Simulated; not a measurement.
# As4K4Pd2, PBE: a self-consistent calculation at fixed positions

Program: an electronic-structure code (development build), plane waves with its own PAW datasets. The cell is a known structure type with other elements put in, at an estimated volume. It was generated, and needn't be a real material.

## Input

Lengths are in Å, energies in eV and positions fractional. Keys for the starting density, mixing and convergence are left out.

```yaml
crystal:
  lattice:
    - [6.469145, 0.0, 0.0]
    - [3.234573, -7.073814, 0.0]
    - [0.0, 0.0, -6.005973]
  atoms:
    - { symbol: As, position: [0.2822, 0.7764, 0.75] }
    - { symbol: As, position: [0.7178, 0.2236, 0.25] }
    - { symbol: As, position: [0.0586, 0.2236, 0.25] }
    - { symbol: As, position: [0.9414, 0.7764, 0.75] }
    - { symbol: K, position: [0.4194, 0.1612, 0.75] }
    - { symbol: K, position: [0.5806, 0.8388, 0.25] }
    - { symbol: Pd, position: [0.0, 0.0, 0.0] }
    - { symbol: Pd, position: [0.0, 0.0, 0.5] }
    - { symbol: K, position: [0.7118, 0.5764, 0.75] }
    - { symbol: K, position: [0.2882, 0.4236, 0.25] }
kpoints:
  mp_grid: { grid: [3, 3, 3], shift: [0.0, 0.0, 0.5] }
magnetization:
  spin_polarized: false
scf:
  occupations: { method: methfessel_paxton, width: 0.2138 }
  lower_state_search: "off"
hamiltonian:
  pseudopotentials: { kind: paw }
  xc: pbe
basis:
  ecutwfc: 420
```

## Result

- Free energy: -39522.0312 eV per cell, -3952.2031 eV per atom (its zero depends on the PAW datasets)
- Energy extrapolated to zero smearing: -39522.0315 eV per cell
- Valence electrons: 132
- k-points at the start of the run: 8
- Spin: not polarised

Electrons near each atom are the smooth valence density's integral over a sphere (radii in Å: As 1.40, K 1.40, Pd 1.40). The spheres may overlap, only waves up to 11 Å⁻¹ are summed, and the values aren't ionic charges.

| Atom | Electrons |
|---|---|
| As 1 | 14.47 |
| As 2 | 14.47 |
| As 3 | 14.47 |
| As 4 | 14.47 |
| K 5 | 7.83 |
| K 6 | 7.83 |
| Pd 7 | 17.52 |
| Pd 8 | 17.52 |
| K 9 | 8.06 |
| K 10 | 8.06 |

Long-wave Fourier components of the smooth valence density, as its integral over the cell times exp(-iG·r), in electrons:

| h k l | d, Å | Re | Im |
|---|---|---|---|
| 0 1 0 | 7.074 | 36.8 | 0.00 |
| 1 0 0 | 5.883 | 35.1 | 0.00 |
| 1 1 0 | 5.883 | 35.1 | 0.00 |
| 0 1 1 | 4.578 | -44.0 | 0.00 |
| 0 1 -1 | 4.578 | 44.0 | 0.00 |
| 1 0 1 | 4.203 | 8.56 | 0.00 |
| 1 0 -1 | 4.203 | -8.56 | 0.00 |
| 1 1 1 | 4.203 | -8.56 | 0.00 |
| 1 1 -1 | 4.203 | 8.56 | 0.00 |
| 1 2 0 | 3.811 | 23.1 | 0.00 |
| 1 -1 0 | 3.811 | 23.1 | 0.00 |
| 0 2 0 | 3.537 | -14.4 | 0.00 |
| 2 1 0 | 3.235 | 22.5 | 0.00 |
| 1 2 1 | 3.218 | -35.9 | 0.00 |

This state isn't known to be the ground state.
